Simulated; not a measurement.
# BaMg2Y2Ge2, PBEsol: a self-consistent calculation at fixed positions

Program: an electronic-structure code (development build), plane waves with its own PAW datasets. The cell is a known structure type with other elements put in, at an estimated volume. It was generated, and needn't be a real material.

## Input

Lengths are in Å, energies in eV and positions fractional. Keys for the starting density, mixing and convergence are left out.

```yaml
crystal:
  lattice:
    - [4.9088, 0.0, 0.0]
    - [-2.4544, 4.251146, 0.0]
    - [0.0, -2.834094, 9.284131]
  atoms:
    - { symbol: Ba, position: [0.0, 0.0, 0.0] }
    - { symbol: Mg, position: [0.86435, 0.7287, 0.59305] }
    - { symbol: Mg, position: [0.13565, 0.2713, 0.40695] }
    - { symbol: "Y", position: [0.4296, 0.8592, 0.2888] }
    - { symbol: "Y", position: [0.5704, 0.1408, 0.7112] }
    - { symbol: Ge, position: [0.75706, 0.51412, 0.27118] }
    - { symbol: Ge, position: [0.24294, 0.48588, 0.72882] }
kpoints:
  mp_grid: { grid: [4, 5, 2], shift: [0.0, 0.5, 0.0] }
magnetization:
  spin_polarized: false
scf:
  occupations: { method: fermi_dirac }
  lower_state_search: "off"
hamiltonian:
  pseudopotentials: { kind: paw }
  xc: pbesol
basis:
  ecutwfc: 420
```

## Result

- Free energy: -25785.5141 eV per cell, -3683.6449 eV per atom (its zero depends on the PAW datasets)
- Energy extrapolated to zero smearing: -25785.3983 eV per cell
- Valence electrons: 80
- k-points at the start of the run: 22
- Spin: not polarised

Electrons near each atom are the smooth valence density's integral over a sphere (radii in Å: Ba 1.40, Mg 1.40, Y 1.40, Ge 1.40). The spheres may overlap, only waves up to 11 Å⁻¹ are summed, and the values aren't ionic charges.

| Atom | Electrons |
|---|---|
| Ba 1 | 7.37 |
| Mg 2 | 8.90 |
| Mg 3 | 8.90 |
| Y 4 | 8.95 |
| Y 5 | 8.95 |
| Ge 6 | 12.93 |
| Ge 7 | 12.93 |

Long-wave Fourier components of the smooth valence density, as its integral over the cell times exp(-iG·r), in electrons:

| h k l | d, Å | Re | Im |
|---|---|---|---|
| 0 0 1 | 9.284 | -15.5 | 0.00 |
| 0 0 2 | 4.642 | -23.8 | 0.00 |
| 0 1 -1 | 4.202 | 4.12 | 0.00 |
| 1 0 0 | 4.202 | 4.11 | 0.00 |
| 1 -1 0 | 4.202 | 4.11 | 0.00 |
| 0 1 0 | 4.066 | -10.4 | 0.00 |
| 1 0 -1 | 4.066 | -10.4 | 0.00 |
| 1 -1 1 | 4.066 | -10.4 | 0.00 |
| 1 0 1 | 3.628 | 8.54 | 0.00 |
| 1 -1 -1 | 3.628 | 8.54 | 0.00 |
| 0 1 -2 | 3.628 | 8.54 | 0.00 |
| 0 1 1 | 3.380 | 9.17 | 0.00 |
| 1 0 -2 | 3.380 | 9.16 | 0.00 |
| 1 -1 2 | 3.380 | 9.16 | 0.00 |

This state isn't known to be the ground state.
